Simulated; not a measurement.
# Th2TeN2, PBE with spin-orbit coupling: a self-consistent calculation at fixed positions

Program: an electronic-structure code (development build), plane waves with its own PAW datasets. The cell is strained, with displaced atoms. It was generated, and needn't be a real material.

## Input

Lengths are in Å, energies in eV and positions fractional. Keys for the starting density, mixing and convergence are left out.

```yaml
crystal:
  lattice:
    - [0.048677, 3.995116, 0.019807]
    - [4.15651, 0.048677, -0.082348]
    - [2.23348, 1.990415, -6.409264]
  atoms:
    - { symbol: Th, position: [0.357783, 0.367789, 0.287689] }
    - { symbol: Th, position: [0.625425, 0.692939, 0.708674] }
    - { symbol: Te, position: [0.02594, 0.015516, 0.98604] }
    - { symbol: "N", position: [0.187336, 0.794009, 0.525076] }
    - { symbol: "N", position: [0.797993, 0.233711, 0.457161] }
kpoints:
  mp_grid: { grid: [5, 5, 3], shift: [0.0, 0.5, 0.5] }
magnetization:
  noncollinear: true
  spin_orbit: true
scf:
  occupations: { method: fermi_dirac, width: 0.1194 }
hamiltonian:
  pseudopotentials: { kind: paw_fr }
  xc: pbe
basis:
  ecutwfc: 420
```

## Result

- Free energy: -34371.4681 eV per cell, -6874.2936 eV per atom (its zero depends on the PAW datasets)
- Energy extrapolated to zero smearing: -34371.4611 eV per cell
- Valence electrons: 50
- k-points at the start of the run: 38
- Spin: spinor wavefunctions, with every site's spin moment under 0.01 μB

Electrons near each atom are the smooth valence density's integral over a sphere (radii in Å: Th 1.40, Te 1.40, N 1.02). The spheres may overlap, only waves up to 11 Å⁻¹ are summed, and the values aren't ionic charges.

| Atom | Electrons |
|---|---|
| Th 1 | 8.70 |
| Th 2 | 8.71 |
| Te 3 | 14.27 |
| N 4 | 4.91 |
| N 5 | 4.95 |

Long-wave Fourier components of the smooth valence density, as its integral over the cell times exp(-iG·r), in electrons:

| h k l | d, Å | Re | Im |
|---|---|---|---|
| 0 0 1 | 6.374 | 0.18 | 0.66 |
| 0 1 1 | 3.997 | -0.04 | 1.53 |
| 0 1 0 | 3.902 | 6.92 | -0.06 |
| 1 0 0 | 3.823 | 6.37 | -2.13 |
| 1 0 1 | 3.800 | 3.87 | -1.39 |
| 0 0 2 | 3.187 | 8.82 | 2.32 |
| 0 1 2 | 3.032 | 20.5 | -0.30 |
| 1 0 -1 | 2.926 | 11.8 | -1.99 |
| 1 1 1 | 2.914 | 9.43 | -2.62 |
| 0 1 -1 | 2.912 | 16.1 | -3.12 |
| 1 0 2 | 2.895 | 15.3 | 0.52 |
| 1 -1 0 | 2.845 | 9.81 | 0.30 |
| 1 1 2 | 2.671 | 13.3 | -0.14 |
| 1 -1 -1 | 2.632 | 12.4 | -1.00 |

This state isn't known to be the ground state.
